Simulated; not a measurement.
# Na2TeC2, PBE: a self-consistent calculation at fixed positions

Program: an electronic-structure code (development build), plane waves with its own PAW datasets. The cell is strained, with displaced atoms. It was generated, and needn't be a real material.

## Input

Lengths are in Å, energies in eV and positions fractional. Keys for the starting density, mixing and convergence are left out.

```yaml
crystal:
  lattice:
    - [-3.054159, 3.030038, 2.943543]
    - [3.019258, -2.989539, 2.86816]
    - [2.980563, 2.915943, -2.903054]
  atoms:
    - { symbol: Na, position: [0.738403, 0.241116, 0.497613] }
    - { symbol: Na, position: [0.23616, 0.747775, 0.498825] }
    - { symbol: Te, position: [0.502516, 0.501724, 0.987615] }
    - { symbol: C, position: [0.903819, 0.912836, 0.015563] }
    - { symbol: C, position: [0.095738, 0.082368, 0.983589] }
kpoints:
  mp_grid: { grid: [4, 4, 4], shift: [0.5, 0.0, 0.0] }
magnetization:
  spin_polarized: false
scf:
  occupations: { method: fermi_dirac }
  lower_state_search: "off"
hamiltonian:
  pseudopotentials: { kind: paw }
  xc: pbe
basis:
  ecutwfc: 420
```

## Result

- Free energy: -10452.5642 eV per cell, -2090.5128 eV per atom (its zero depends on the PAW datasets)
- Energy extrapolated to zero smearing: -10452.5642 eV per cell
- Valence electrons: 42
- k-points at the start of the run: 32
- Spin: not polarised

Electrons near each atom are the smooth valence density's integral over a sphere (radii in Å: Na 1.40, Te 1.40, C 1.06). The spheres may overlap, only waves up to 11 Å⁻¹ are summed, and the values aren't ionic charges.

| Atom | Electrons |
|---|---|
| Na 1 | 8.18 |
| Na 2 | 8.18 |
| Te 3 | 14.15 |
| C 4 | 4.48 |
| C 5 | 4.46 |

Long-wave Fourier components of the smooth valence density, as its integral over the cell times exp(-iG·r), in electrons:

| h k l | d, Å | Re | Im |
|---|---|---|---|
| 1 -1 0 | 4.275 | 3.47 | -0.83 |
| 1 0 -1 | 4.198 | -7.29 | 1.08 |
| 1 0 0 | 4.184 | -6.67 | 0.19 |
| 0 0 1 | 4.171 | 3.23 | 0.77 |
| 0 1 0 | 4.150 | -6.20 | 0.20 |
| 0 1 -1 | 4.127 | -7.04 | 1.08 |
| 1 -1 -1 | 2.999 | 27.1 | -0.39 |
| 1 -1 1 | 2.972 | 27.0 | 1.35 |
| 1 1 -1 | 2.905 | -2.13 | -2.32 |
| 2 -1 -1 | 2.468 | -4.47 | 0.76 |
| 2 -1 0 | 2.457 | -5.14 | 0.08 |
| 1 -2 0 | 2.436 | -4.86 | -0.15 |
| 1 -2 1 | 2.425 | -3.86 | -0.68 |
| 2 0 -1 | 2.423 | 20.5 | 0.96 |

This state isn't known to be the ground state.
